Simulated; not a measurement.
# B4COCl6, a composed functional: a self-consistent calculation at fixed positions

Program: an electronic-structure code (development build), plane waves with its own PAW datasets. The cell is a known structure type with other elements put in, at an estimated volume, with no exact symmetry. It was generated, and needn't be a real material.

## Input

Lengths are in Å, energies in eV and positions fractional. Keys for the starting density, mixing and convergence are left out.

```yaml
crystal:
  lattice:
    - [5.57502027, 3.22012031, 2.7154641]
    - [-5.49011687, 3.31788257, 2.40383549]
    - [0.12711599, -6.56805747, 2.59790539]
  atoms:
    - { symbol: B, position: [0.282181, 0.273872, 0.264472] }
    - { symbol: B, position: [0.316735, 0.302219, 0.075541] }
    - { symbol: B, position: [0.049255, 0.304111, 0.303547] }
    - { symbol: B, position: [0.310119, 0.076441, 0.323313] }
    - { symbol: C, position: [0.50618, 0.499522, 0.503454] }
    - { symbol: O, position: [0.650389, 0.655644, 0.643979] }
    - { symbol: Cl, position: [0.107992, 0.128509, 0.794111] }
    - { symbol: Cl, position: [0.795729, 0.123702, 0.121398] }
    - { symbol: Cl, position: [0.120485, 0.808489, 0.129758] }
    - { symbol: Cl, position: [0.541178, 0.543009, 0.083539] }
    - { symbol: Cl, position: [0.079584, 0.539102, 0.545155] }
    - { symbol: Cl, position: [0.543259, 0.077083, 0.532115] }
kpoints:
  mp_grid: { grid: [3, 3, 3], shift: [0.5, 0.5, 0.0] }
magnetization:
  spin_polarized: false
scf:
  occupations: { method: gaussian, width: 0.0875 }
  lower_state_search: "off"
hamiltonian:
  pseudopotentials: { kind: paw }
  xc:
    exchange: { pbe: { weight: 1.0, kappa: 0.877, mu: 0.2489 } }
    correlation: pbesol
basis:
  ecutwfc: 420
```

## Result

- Free energy: -7995.8812 eV per cell, -666.3234 eV per atom (its zero depends on the PAW datasets)
- Energy extrapolated to zero smearing: -7995.8812 eV per cell
- Valence electrons: 64
- k-points at the start of the run: 14
- Spin: not polarised

Electrons near each atom are the smooth valence density's integral over a sphere (radii in Å: B 1.15, C 1.06, O 0.95, Cl 1.28). The spheres may overlap, only waves up to 11 Å⁻¹ are summed, and the values aren't ionic charges.

| Atom | Electrons |
|---|---|
| B 1 | 3.73 |
| B 2 | 3.21 |
| B 3 | 3.29 |
| B 4 | 3.32 |
| C 5 | 4.82 |
| O 6 | 5.97 |
| Cl 7 | 6.28 |
| Cl 8 | 6.41 |
| Cl 9 | 6.38 |
| Cl 10 | 6.24 |
| Cl 11 | 6.29 |
| Cl 12 | 6.25 |

Long-wave Fourier components of the smooth valence density, as its integral over the cell times exp(-iG·r), in electrons:

| h k l | d, Å | Re | Im |
|---|---|---|---|
| 1 0 0 | 6.137 | -2.30 | -4.83 |
| 0 0 1 | 6.088 | -3.09 | -6.32 |
| 0 1 0 | 5.888 | -2.05 | -5.98 |
| 0 1 -1 | 5.682 | 8.70 | 0.03 |
| 1 0 -1 | 5.597 | 8.86 | -0.95 |
| 1 -1 0 | 5.526 | 8.90 | 0.48 |
| 1 -1 1 | 4.207 | 6.31 | 3.96 |
| 1 1 -1 | 4.133 | 7.60 | 4.22 |
| 1 -1 -1 | 3.985 | 8.43 | -3.60 |
| 1 0 1 | 3.648 | 1.18 | -0.77 |
| 1 1 0 | 3.580 | 1.27 | -1.81 |
| 0 1 1 | 3.521 | 0.91 | -2.22 |
| 0 1 -2 | 3.389 | -14.0 | -1.55 |
| 2 -1 0 | 3.338 | -14.1 | 1.57 |

This state isn't known to be the ground state.
